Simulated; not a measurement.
# SnYb, PBE: a self-consistent calculation at fixed positions

Program: an electronic-structure code (development build), plane waves with its own PAW datasets. The cell is a known structure type with other elements put in, then strained and with its atoms displaced. It was generated, and needn't be a real material.

## Input

Lengths are in Å, energies in eV and positions fractional. Keys for the starting density, mixing and convergence are left out.

```yaml
crystal:
  lattice:
    - [-0.023738, 2.997587, 2.913939]
    - [3.069399, -0.091607, 2.981808]
    - [2.978246, 2.974303, -0.000454]
  atoms:
    - { symbol: Sn, position: [0.042784, 0.015891, 0.953688] }
    - { symbol: Yb, position: [0.444014, 0.508283, 0.544717] }
kpoints:
  mp_grid: { grid: [5, 5, 5], shift: [0.0, 0.5, 0.0] }
magnetization:
  spin_polarized: false
scf:
  occupations: { method: fermi_dirac }
  lower_state_search: "off"
hamiltonian:
  pseudopotentials: { kind: paw }
  xc: pbe
basis:
  ecutwfc: 420
```

## Result

- Free energy: -19819.1467 eV per cell, -9909.5734 eV per atom (its zero depends on the PAW datasets)
- Energy extrapolated to zero smearing: -19819.0833 eV per cell
- Valence electrons: 38
- k-points at the start of the run: 63
- Spin: not polarised

Electrons near each atom are the smooth valence density's integral over a sphere (radii in Å: Sn 1.40, Yb 1.40). The spheres may overlap, only waves up to 11 Å⁻¹ are summed, and the values aren't ionic charges.

| Atom | Electrons |
|---|---|
| Sn 1 | 12.45 |
| Yb 2 | 22.16 |

Long-wave Fourier components of the smooth valence density, as its integral over the cell times exp(-iG·r), in electrons:

| h k l | d, Å | Re | Im |
|---|---|---|---|
| 0 1 0 | 3.565 | -8.66 | 0.00 |
| 1 0 0 | 3.458 | -7.80 | -8.58 |
| 0 0 1 | 3.426 | -8.22 | 7.54 |
| 1 1 1 | 3.425 | -8.57 | -1.05 |
| 0 1 1 | 3.034 | 23.6 | -3.80 |
| 1 0 1 | 3.030 | 24.6 | 1.35 |
| 1 1 0 | 2.947 | 22.9 | 1.86 |
| 1 -1 0 | 2.185 | 17.7 | 4.14 |
| 1 2 1 | 2.137 | 18.3 | -1.42 |
| 0 1 -1 | 2.136 | 17.6 | 0.74 |
| 1 1 2 | 2.104 | 17.6 | -2.08 |
| 1 0 -1 | 2.091 | 14.7 | 4.45 |
| 2 1 1 | 2.089 | 16.8 | 2.64 |
| 0 2 1 | 1.859 | -5.55 | 4.51 |

This state isn't known to be the ground state.
